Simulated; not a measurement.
# KAuSn3, r2SCAN: a self-consistent calculation at fixed positions

Program: an electronic-structure code (development build), plane waves with its own PAW datasets. The cell is a known structure type with other elements put in, at an estimated volume, with no exact symmetry. It was generated, and needn't be a real material.

## Input

Lengths are in Å, energies in eV and positions fractional. Keys for the starting density, mixing and convergence are left out.

```yaml
crystal:
  lattice:
    - [-0.04350574, 4.85034752, 0.04127116]
    - [4.67758934, -0.04350574, -0.00025059]
    - [2.3173205, 2.35754195, -5.33792002]
  atoms:
    - { symbol: K, position: [0.014826, 0.026305, 0.011199] }
    - { symbol: Au, position: [0.413144, 0.356869, 0.250192] }
    - { symbol: Sn, position: [0.601557, 0.610646, 0.810213] }
    - { symbol: Sn, position: [0.259147, 0.716883, 0.517358] }
    - { symbol: Sn, position: [0.769918, 0.184016, 0.531155] }
kpoints:
  mp_grid: { grid: [4, 4, 4], shift: [0.5, 0.5, 0.5] }
magnetization:
  spin_polarized: false
scf:
  occupations: { method: fermi_dirac }
  lower_state_search: "off"
hamiltonian:
  pseudopotentials: { kind: paw }
  xc: r2scan
basis:
  ecutwfc: 500
```

## Result

- Free energy: -32821.6358 eV per cell, -6564.3272 eV per atom (its zero depends on the PAW datasets)
- Energy extrapolated to zero smearing: -32821.6026 eV per cell
- Valence electrons: 70
- k-points at the start of the run: 32
- Spin: not polarised

Electrons near each atom are the smooth valence density's integral over a sphere (radii in Å: K 1.40, Au 1.40, Sn 1.40). The spheres may overlap, only waves up to 11 Å⁻¹ are summed, and the values aren't ionic charges.

| Atom | Electrons |
|---|---|
| K 1 | 7.90 |
| Au 2 | 18.12 |
| Sn 3 | 12.66 |
| Sn 4 | 12.34 |
| Sn 5 | 12.39 |

Long-wave Fourier components of the smooth valence density, as its integral over the cell times exp(-iG·r), in electrons:

| h k l | d, Å | Re | Im |
|---|---|---|---|
| 0 0 1 | 5.358 | -11.2 | -2.57 |
| 1 0 0 | 4.447 | -14.2 | -2.19 |
| 1 0 1 | 4.390 | -11.9 | 6.64 |
| 0 1 0 | 4.287 | -8.89 | -5.39 |
| 0 1 1 | 4.286 | -15.8 | 2.57 |
| 1 -1 0 | 3.397 | 10.2 | 3.45 |
| 1 1 1 | 3.336 | 8.86 | -5.84 |
| 1 0 -1 | 2.900 | 13.0 | -2.15 |
| 1 -1 -1 | 2.885 | 27.2 | 0.23 |
| 1 -1 1 | 2.854 | 16.4 | -11.1 |
| 1 0 2 | 2.853 | 17.3 | -3.72 |
| 1 1 0 | 2.847 | 23.0 | 5.66 |
| 0 1 -1 | 2.839 | 13.9 | -1.01 |
| 0 1 2 | 2.838 | 12.7 | -0.49 |

This state isn't known to be the ground state.
